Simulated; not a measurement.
# Mg2La, PBE with spin-orbit coupling: a self-consistent calculation at fixed positions

Program: an electronic-structure code (development build), plane waves with its own PAW datasets. The cell is a known structure type with other elements put in, then strained and with its atoms displaced. It was generated, and needn't be a real material.

## Input

Lengths are in Å, energies in eV and positions fractional. Keys for the starting density, mixing and convergence are left out.

```yaml
crystal:
  lattice:
    - [0.013802, 3.451757, 3.354087]
    - [3.410237, -0.103037, 3.470926]
    - [3.413087, 3.571446, -0.105887]
  atoms:
    - { symbol: Mg, position: [0.245835, 0.245853, 0.240336] }
    - { symbol: Mg, position: [0.771863, 0.763456, 0.729032] }
    - { symbol: La, position: [0.004633, 0.008811, 0.985111] }
kpoints:
  mp_grid: { grid: [5, 5, 5], shift: [0.5, 0.0, 0.0] }
magnetization:
  noncollinear: true
  spin_orbit: true
scf:
  occupations: { method: fermi_dirac }
hamiltonian:
  pseudopotentials: { kind: paw_fr }
  xc: pbe
basis:
  ecutwfc: 420
```

## Result

- Free energy: -10101.1699 eV per cell, -3367.0566 eV per atom (its zero depends on the PAW datasets)
- Energy extrapolated to zero smearing: -10101.1283 eV per cell
- Valence electrons: 31
- k-points at the start of the run: 63
- Spin: spinor wavefunctions, with every site's spin moment under 0.01 μB

Electrons near each atom are the smooth valence density's integral over a sphere (radii in Å: Mg 1.40, La 1.40). The spheres may overlap, only waves up to 11 Å⁻¹ are summed, and the values aren't ionic charges.

| Atom | Electrons |
|---|---|
| Mg 1 | 9.05 |
| Mg 2 | 9.04 |
| La 3 | 8.40 |

Long-wave Fourier components of the smooth valence density, as its integral over the cell times exp(-iG·r), in electrons:

| h k l | d, Å | Re | Im |
|---|---|---|---|
| 0 0 1 | 4.097 | 5.44 | 0.51 |
| 0 1 0 | 4.093 | 6.92 | -0.36 |
| 1 1 1 | 3.940 | 4.09 | 0.03 |
| 1 0 0 | 3.919 | 6.98 | -0.24 |
| 1 0 1 | 3.558 | -10.0 | -0.28 |
| 1 1 0 | 3.460 | -9.88 | 0.84 |
| 0 1 1 | 3.405 | -10.0 | -0.81 |
| 0 1 -1 | 2.563 | 15.9 | -2.07 |
| 1 1 2 | 2.466 | 15.4 | 1.65 |
| 1 -1 0 | 2.454 | 15.5 | -0.27 |
| 1 2 1 | 2.431 | 15.2 | -0.35 |
| 1 0 -1 | 2.423 | 15.1 | -2.24 |
| 2 1 1 | 2.405 | 15.0 | -0.60 |
| 1 0 2 | 2.172 | 1.72 | 0.28 |

This state isn't known to be the ground state.
